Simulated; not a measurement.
# CsClO3, PBE: a self-consistent calculation at fixed positions

Program: an electronic-structure code (development build), plane waves with its own PAW datasets. The cell matches entry 3000228 of the Crystallography Open Database, at 0.971 times its volume per atom.

## Input

Lengths are in Å, energies in eV and positions fractional. Keys for the starting density, mixing and convergence are left out.

```yaml
crystal:
  lattice:
    - [3.180424, 1.83622, 2.724283]
    - [-3.180424, 1.83622, 2.724283]
    - [0.0, -3.672439, 2.724283]
  atoms:
    - { symbol: Cs, position: [0.0, 0.0, 0.0] }
    - { symbol: Cl, position: [0.4652, 0.4652, 0.4652] }
    - { symbol: O, position: [0.5216, 0.1505, 0.5216] }
    - { symbol: O, position: [0.5216, 0.5216, 0.1505] }
    - { symbol: O, position: [0.1505, 0.5216, 0.5216] }
kpoints:
  mp_grid: { grid: [4, 4, 4], shift: [0.5, 0.5, 0.5] }
magnetization:
  spin_polarized: false
scf:
  occupations: { method: fermi_dirac }
  lower_state_search: "off"
hamiltonian:
  pseudopotentials: { kind: paw }
  xc: pbe
basis:
  ecutwfc: 420
```

## Result

- Free energy: -8448.6383 eV per cell, -1689.7277 eV per atom (its zero depends on the PAW datasets)
- Energy extrapolated to zero smearing: -8448.6383 eV per cell
- Valence electrons: 34
- k-points at the start of the run: 10
- Spin: not polarised

Electrons near each atom are the smooth valence density's integral over a sphere (radii in Å: Cs 1.40, Cl 1.28, O 0.95). The spheres may overlap, only waves up to 11 Å⁻¹ are summed, and the values aren't ionic charges.

| Atom | Electrons |
|---|---|
| Cs 1 | 6.70 |
| Cl 2 | 9.33 |
| O 3 | 5.92 |
| O 4 | 5.92 |
| O 5 | 5.92 |

Long-wave Fourier components of the smooth valence density, as its integral over the cell times exp(-iG·r), in electrons:

| h k l | d, Å | Re | Im |
|---|---|---|---|
| 0 1 0 | 4.568 | -6.76 | -3.87 |
| 1 0 0 | 4.568 | -6.76 | -3.87 |
| 0 0 1 | 4.568 | -6.76 | -3.87 |
| 0 1 1 | 3.282 | 6.88 | 8.40 |
| 1 0 1 | 3.282 | 6.88 | 8.40 |
| 1 1 0 | 3.282 | 6.88 | 8.40 |
| 1 -1 0 | 3.180 | 4.97 | 0.00 |
| 0 1 -1 | 3.180 | 4.97 | 0.00 |
| 1 0 -1 | 3.180 | 4.97 | 0.00 |
| 1 1 1 | 2.724 | 4.52 | -13.1 |
| 1 1 -1 | 2.610 | 7.51 | -4.49 |
| 1 -1 1 | 2.610 | 7.51 | -4.49 |
| 1 -1 -1 | 2.610 | 7.51 | 4.49 |
| 0 2 0 | 2.284 | 8.76 | -4.65 |

This state isn't known to be the ground state.
